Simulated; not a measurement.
# SmRh3B2, r2SCAN: a self-consistent calculation at fixed positions

Program: an electronic-structure code (development build), plane waves with its own PAW datasets. The cell is strained, with displaced atoms. It was generated, and needn't be a real material.

## Input

Lengths are in Å, energies in eV and positions fractional. Keys for the starting density, mixing and convergence are left out.

```yaml
crystal:
  lattice:
    - [5.566168, -0.002102, 0.001596]
    - [-2.784904, 4.825792, -0.004352]
    - [0.000913, -0.002349, 3.185874]
  atoms:
    - { symbol: Sm, position: [0.009781, 0.995027, 0.028466] }
    - { symbol: Rh, position: [0.561034, 0.055132, 0.565204] }
    - { symbol: Rh, position: [0.451745, 0.450313, 0.428799] }
    - { symbol: Rh, position: [0.028993, 0.500263, 0.586206] }
    - { symbol: B, position: [0.352536, 0.720428, 0.012166] }
    - { symbol: B, position: [0.735285, 0.322144, 0.019048] }
kpoints:
  mp_grid: { grid: [4, 4, 6], shift: [0.5, 0.0, 0.0] }
magnetization:
  spin_polarized: false
scf:
  occupations: { method: fermi_dirac }
  lower_state_search: standard
hamiltonian:
  pseudopotentials: { kind: paw }
  xc: r2scan
basis:
  ecutwfc: 500
```

## Result

- Free energy: -27814.2933 eV per cell, -4635.7156 eV per atom (its zero depends on the PAW datasets)
- Energy extrapolated to zero smearing: -27814.1799 eV per cell
- Valence electrons: 73
- k-points at the start of the run: 48
- Spin: not polarised

Electrons near each atom are the smooth valence density's integral over a sphere (radii in Å: Sm 1.40, Rh 1.40, B 1.15). The spheres may overlap, only waves up to 11 Å⁻¹ are summed, and the values aren't ionic charges.

| Atom | Electrons |
|---|---|
| Sm 1 | 13.77 |
| Rh 2 | 16.77 |
| Rh 3 | 16.34 |
| Rh 4 | 16.73 |
| B 5 | 2.77 |
| B 6 | 3.18 |

Long-wave Fourier components of the smooth valence density, as its integral over the cell times exp(-iG·r), in electrons:

| h k l | d, Å | Re | Im |
|---|---|---|---|
| 0 1 0 | 4.825 | -3.47 | -8.58 |
| 1 -1 0 | 4.823 | -5.07 | 2.29 |
| 1 0 0 | 4.820 | -2.04 | -1.80 |
| 0 0 1 | 3.186 | -18.1 | 3.55 |
| 1 -2 0 | 2.786 | 0.59 | -2.67 |
| 1 1 0 | 2.784 | 0.90 | 13.1 |
| 2 -1 0 | 2.783 | -0.20 | -5.57 |
| 0 1 -1 | 2.660 | 15.0 | 4.64 |
| 1 -1 1 | 2.660 | 12.8 | -16.3 |
| 1 0 -1 | 2.658 | 16.9 | -3.46 |
| 1 0 1 | 2.658 | 13.3 | 4.56 |
| 1 -1 -1 | 2.657 | 15.2 | 11.9 |
| 0 1 1 | 2.657 | 15.0 | 7.27 |
| 0 2 0 | 2.412 | 27.6 | 0.20 |

This state isn't known to be the ground state.
